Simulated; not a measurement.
# Mo6Te8, r2SCAN +U: a self-consistent calculation at fixed positions

Program: an electronic-structure code (development build), plane waves with its own PAW datasets. The cell matches entry 2007309 of the Crystallography Open Database, at 0.979 times its volume per atom.

## Input

Lengths are in Å, energies in eV and positions fractional. Keys for the starting density, mixing and convergence are left out.

```yaml
crystal:
  lattice:
    - [5.05317763, 2.9174493, 3.86355864]
    - [-5.05317763, 2.9174493, 3.86355864]
    - [0.0, -5.83490853, 3.86355864]
  atoms:
    - { symbol: Mo, position: [0.95521, 0.25991, 0.08152] }
    - { symbol: Mo, position: [0.08152, 0.95521, 0.25991] }
    - { symbol: Mo, position: [0.25991, 0.08152, 0.95521] }
    - { symbol: Mo, position: [0.04479, 0.74009, 0.91848] }
    - { symbol: Mo, position: [0.91848, 0.04479, 0.74009] }
    - { symbol: Mo, position: [0.74009, 0.91848, 0.04479] }
    - { symbol: Te, position: [0.29112, 0.29112, 0.29112] }
    - { symbol: Te, position: [0.70888, 0.70888, 0.70888] }
    - { symbol: Te, position: [0.87742, 0.61856, 0.24499] }
    - { symbol: Te, position: [0.24499, 0.87742, 0.61856] }
    - { symbol: Te, position: [0.61856, 0.24499, 0.87742] }
    - { symbol: Te, position: [0.12258, 0.38144, 0.75501] }
    - { symbol: Te, position: [0.75501, 0.12258, 0.38144] }
    - { symbol: Te, position: [0.38144, 0.75501, 0.12258] }
kpoints:
  mp_grid: { grid: [3, 3, 3], shift: [0.5, 0.5, 0.5] }
magnetization:
  spin_polarized: false
scf:
  occupations: { method: gaussian, width: 0.0194 }
  lower_state_search: "off"
hamiltonian:
  pseudopotentials: { kind: paw }
  xc: r2scan
  hubbard:
    projectors: all-electron-ortho-atomic
    sites: [{ species: Mo, l: d, u_eff: 3.64 }]
basis:
  ecutwfc: 500
```

## Result

- Free energy: -85741.6974 eV per cell, -6124.4070 eV per atom (its zero depends on the PAW datasets)
- Energy extrapolated to zero smearing: -85741.6970 eV per cell
- Valence electrons: 212
- k-points at the start of the run: 6
- Spin: not polarised

Electrons near each atom are the smooth valence density's integral over a sphere (radii in Å: Mo 1.40, Te 1.40). The spheres may overlap, only waves up to 11 Å⁻¹ are summed, and the values aren't ionic charges.

| Atom | Electrons |
|---|---|
| Mo 1 | 12.88 |
| Mo 2 | 12.88 |
| Mo 3 | 12.88 |
| Mo 4 | 12.88 |
| Mo 5 | 12.88 |
| Mo 6 | 12.88 |
| Te 7 | 14.20 |
| Te 8 | 14.20 |
| Te 9 | 14.26 |
| Te 10 | 14.26 |
| Te 11 | 14.26 |
| Te 12 | 14.26 |
| Te 13 | 14.26 |
| Te 14 | 14.26 |

Eigenvalues of the Hubbard occupation matrices (for one spin):

- Mo 1 4d: 0.40 0.44 0.58 0.63 0.65
- Mo 2 4d: 0.40 0.44 0.58 0.63 0.65
- Mo 3 4d: 0.40 0.44 0.58 0.63 0.65
- Mo 4 4d: 0.40 0.44 0.58 0.63 0.65
- Mo 5 4d: 0.40 0.44 0.58 0.63 0.65
- Mo 6 4d: 0.40 0.44 0.58 0.63 0.65

Long-wave Fourier components of the smooth valence density, as its integral over the cell times exp(-iG·r), in electrons:

| h k l | d, Å | Re | Im |
|---|---|---|---|
| 0 1 0 | 6.985 | 37.0 | 0.00 |
| 1 0 0 | 6.985 | 37.0 | 0.00 |
| 0 0 1 | 6.985 | 37.0 | 0.00 |
| 0 1 -1 | 5.053 | 6.85 | 0.00 |
| 1 0 -1 | 5.053 | 6.85 | 0.00 |
| 1 -1 0 | 5.053 | 6.85 | 0.00 |
| 1 1 0 | 4.832 | 1.67 | 0.00 |
| 0 1 1 | 4.832 | 1.67 | 0.00 |
| 1 0 1 | 4.832 | 1.67 | 0.00 |
| 1 -1 1 | 4.094 | -4.43 | 0.00 |
| 1 -1 -1 | 4.094 | -4.43 | 0.00 |
| 1 1 -1 | 4.094 | -4.43 | 0.00 |
| 1 1 1 | 3.864 | -4.40 | 0.00 |
| 0 2 0 | 3.492 | -30.5 | 0.00 |

This state isn't known to be the ground state.
